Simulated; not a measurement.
# ScRh3, r2SCAN: a self-consistent calculation at fixed positions

Program: an electronic-structure code (development build), plane waves with its own PAW datasets. The cell is a slab in vacuum. It was generated, and needn't be a real material.

## Input

Lengths are in Å, energies in eV and positions fractional. Keys for the starting density, mixing and convergence are left out.

```yaml
crystal:
  lattice:
    - [3.863454, 0.0, 0.0]
    - [0.002031, 3.864699, 0.0]
    - [0.0, 0.0, 18.76079387]
  atoms:
    - { symbol: Sc, position: [0.999879, 0.96036, 0.54692749] }
    - { symbol: Rh, position: [0.539008, 0.490242, 0.53513736] }
    - { symbol: Rh, position: [0.036064, 0.477692, 0.45307251] }
    - { symbol: Rh, position: [0.535097, 0.003953, 0.46218687] }
kpoints:
  mp_grid: { grid: [5, 5, 1], shift: [0.0, 0.0, 0.0] }
magnetization:
  spin_polarized: false
scf:
  occupations: { method: gaussian, width: 0.2227 }
  lower_state_search: "off"
hamiltonian:
  pseudopotentials: { kind: paw }
  xc: r2scan
efield:
  axis: 3
  dipole_correction: true
basis:
  ecutwfc: 500
```

## Result

- Free energy: -21383.7328 eV per cell, -5345.9332 eV per atom (its zero depends on the PAW datasets)
- Energy extrapolated to zero smearing: -21383.6719 eV per cell
- Valence electrons: 62
- k-points at the start of the run: 13
- Spin: not polarised

Electrons near each atom are the smooth valence density's integral over a sphere (radii in Å: Sc 1.40, Rh 1.40). The spheres may overlap, only waves up to 11 Å⁻¹ are summed, and the values aren't ionic charges.

| Atom | Electrons |
|---|---|
| Sc 1 | 9.99 |
| Rh 2 | 16.78 |
| Rh 3 | 16.42 |
| Rh 4 | 16.62 |

Long-wave Fourier components of the smooth valence density, as the integral over the cell of the density times exp(-iG·r), in electrons:

| h k l | d, Å | Re | Im |
|---|---|---|---|
| 0 0 1 | 18.761 | -59.0 | -2.03 |
| 0 0 2 | 9.380 | 50.9 | 3.79 |
| 0 0 3 | 6.254 | -39.1 | -5.03 |
| 0 0 4 | 4.690 | 25.8 | 5.56 |
| 0 1 0 | 3.865 | -5.34 | -1.00 |
| 1 0 0 | 3.864 | -4.84 | 3.07 |
| 0 1 1 | 3.785 | 4.15 | 0.86 |
| 0 1 -1 | 3.785 | 6.00 | 1.05 |
| 1 0 1 | 3.784 | 4.11 | -4.26 |
| 1 0 -1 | 3.784 | 5.82 | -1.74 |
| 0 0 5 | 3.752 | -12.7 | -5.36 |
| 0 1 2 | 3.573 | -2.62 | -0.53 |
| 0 1 -2 | 3.573 | -6.06 | -1.17 |
| 1 0 2 | 3.572 | -3.70 | 5.11 |

This state isn't known to be the ground state.
